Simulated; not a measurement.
# Ba2Zn2F8, r2SCAN: a self-consistent calculation at fixed positions

Program: an electronic-structure code (development build), plane waves with its own PAW datasets. The cell matches entry 2104456 of the Crystallography Open Database, at 1.022 times its volume per atom.

## Input

Lengths are in Å, energies in eV and positions fractional. Keys for the starting density, mixing and convergence are left out.

```yaml
crystal:
  lattice:
    - [2.11345637, 7.32747193, 0.0]
    - [2.11345637, -7.32747193, 0.0]
    - [0.0, 0.0, -5.88427417]
  atoms:
    - { symbol: Ba, position: [0.85248, 0.14752, 0.54] }
    - { symbol: Ba, position: [0.14752, 0.85248, 0.04] }
    - { symbol: Zn, position: [0.41302, 0.58698, 0.0] }
    - { symbol: Zn, position: [0.58698, 0.41302, 0.5] }
    - { symbol: F, position: [0.3024, 0.6976, 0.806] }
    - { symbol: F, position: [0.6976, 0.3024, 0.306] }
    - { symbol: F, position: [0.3318, 0.6682, 0.276] }
    - { symbol: F, position: [0.6682, 0.3318, 0.776] }
    - { symbol: F, position: [0.4708, 0.5292, 0.684] }
    - { symbol: F, position: [0.5292, 0.4708, 0.184] }
    - { symbol: F, position: [0.9224, 0.0776, 0.997] }
    - { symbol: F, position: [0.0776, 0.9224, 0.497] }
kpoints:
  mp_grid: { grid: [5, 5, 3], shift: [0.0, 0.0, 0.5] }
magnetization:
  spin_polarized: false
scf:
  occupations: { method: fermi_dirac }
  lower_state_search: "off"
hamiltonian:
  pseudopotentials: { kind: paw }
  xc: r2scan
basis:
  ecutwfc: 500
```

## Result

- Free energy: -25075.9567 eV per cell, -2089.6631 eV per atom (its zero depends on the PAW datasets)
- Energy extrapolated to zero smearing: -25075.9567 eV per cell
- Valence electrons: 100
- k-points at the start of the run: 18
- Spin: not polarised

Electrons near each atom are the smooth valence density's integral over a sphere (radii in Å: Ba 1.40, Zn 1.40, F 0.96). The spheres may overlap, only waves up to 11 Å⁻¹ are summed, and the values aren't ionic charges.

| Atom | Electrons |
|---|---|
| Ba 1 | 7.30 |
| Ba 2 | 7.30 |
| Zn 3 | 11.52 |
| Zn 4 | 11.52 |
| F 5 | 6.76 |
| F 6 | 6.76 |
| F 7 | 6.75 |
| F 8 | 6.75 |
| F 9 | 6.75 |
| F 10 | 6.75 |
| F 11 | 6.73 |
| F 12 | 6.73 |

Long-wave Fourier components of the smooth valence density, as its integral over the cell times exp(-iG·r), in electrons:

| h k l | d, Å | Re | Im |
|---|---|---|---|
| 1 -1 0 | 7.327 | 8.15 | 0.00 |
| 1 -1 1 | 4.588 | -3.78 | 16.2 |
| 1 -1 -1 | 4.588 | 3.78 | 16.2 |
| 0 1 0 | 4.061 | -21.3 | 0.00 |
| 1 0 0 | 4.061 | -21.3 | 0.00 |
| 2 -2 0 | 3.664 | -16.6 | 0.00 |
| 0 1 1 | 3.342 | -0.54 | 11.3 |
| 0 1 -1 | 3.342 | 0.54 | 11.3 |
| 1 0 1 | 3.342 | 0.54 | -11.3 |
| 1 0 -1 | 3.342 | -0.54 | -11.3 |
| 1 -2 0 | 3.196 | 6.54 | 0.00 |
| 2 -1 0 | 3.196 | 6.54 | 0.00 |
| 2 -2 1 | 3.110 | -5.77 | 23.0 |
| 2 -2 -1 | 3.110 | 5.77 | 23.0 |

This state isn't known to be the ground state.
